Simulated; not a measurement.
# Co3B2Ce, PBE: a self-consistent calculation at fixed positions

Program: an electronic-structure code (development build), plane waves with its own PAW datasets. The cell is strained, with displaced atoms. It was generated, and needn't be a real material.

## Input

Lengths are in Å, energies in eV and positions fractional. Keys for the starting density, mixing and convergence are left out.

```yaml
crystal:
  lattice:
    - [5.16247213, 0.00453537, -0.00190024]
    - [-2.57730832, 4.46983487, 1.804e-05]
    - [-0.00114067, -0.00064606, 3.09561219]
  atoms:
    - { symbol: Co, position: [0.49871173, 0.98421067, 0.50676866] }
    - { symbol: Co, position: [0.49168651, 0.49611147, 0.51205615] }
    - { symbol: Co, position: [0.02539881, 0.51955767, 0.49516221] }
    - { symbol: B, position: [0.31774126, 0.6681474, 0.01821847] }
    - { symbol: B, position: [0.65724266, 0.30702672, 0.99499325] }
    - { symbol: Ce, position: [0.99707051, 0.01561768, 0.99856119] }
kpoints:
  mp_grid: { grid: [4, 4, 6], shift: [0.0, 0.0, 0.5] }
magnetization:
  spin_polarized: false
scf:
  occupations: { method: fermi_dirac, width: 0.0496 }
  lower_state_search: "off"
hamiltonian:
  pseudopotentials: { kind: paw }
  xc: pbe
basis:
  ecutwfc: 420
```

## Result

- Free energy: -22268.2698 eV per cell, -3711.3783 eV per atom (its zero depends on the PAW datasets)
- Energy extrapolated to zero smearing: -22268.2499 eV per cell
- Valence electrons: 69
- k-points at the start of the run: 48
- Spin: not polarised

Electrons near each atom are the smooth valence density's integral over a sphere (radii in Å: Co 1.39, B 1.15, Ce 1.40). The spheres may overlap, only waves up to 11 Å⁻¹ are summed, and the values aren't ionic charges.

| Atom | Electrons |
|---|---|
| Co 1 | 17.24 |
| Co 2 | 17.02 |
| Co 3 | 17.19 |
| B 4 | 2.97 |
| B 5 | 2.78 |
| Ce 6 | 9.49 |

Long-wave Fourier components of the smooth valence density, as its integral over the cell times exp(-iG·r), in electrons:

| h k l | d, Å | Re | Im |
|---|---|---|---|
| 1 0 0 | 4.474 | -9.35 | -3.27 |
| 0 1 0 | 4.472 | -8.92 | 2.02 |
| 1 -1 0 | 4.468 | -9.64 | 3.19 |
| 0 0 1 | 3.096 | -30.7 | 1.04 |
| 1 1 0 | 2.584 | -5.82 | 2.98 |
| 2 -1 0 | 2.581 | -6.10 | 1.03 |
| 1 -2 0 | 2.580 | -6.23 | 3.71 |
| 1 0 -1 | 2.547 | 14.0 | 4.16 |
| 0 1 -1 | 2.546 | 13.6 | -2.69 |
| 1 -1 -1 | 2.545 | 13.4 | -2.23 |
| 0 1 1 | 2.545 | 14.0 | -2.59 |
| 1 0 1 | 2.545 | 13.7 | 0.85 |
| 1 -1 1 | 2.544 | 13.5 | -0.58 |
| 2 0 0 | 2.237 | 32.2 | -2.09 |

This state isn't known to be the ground state.
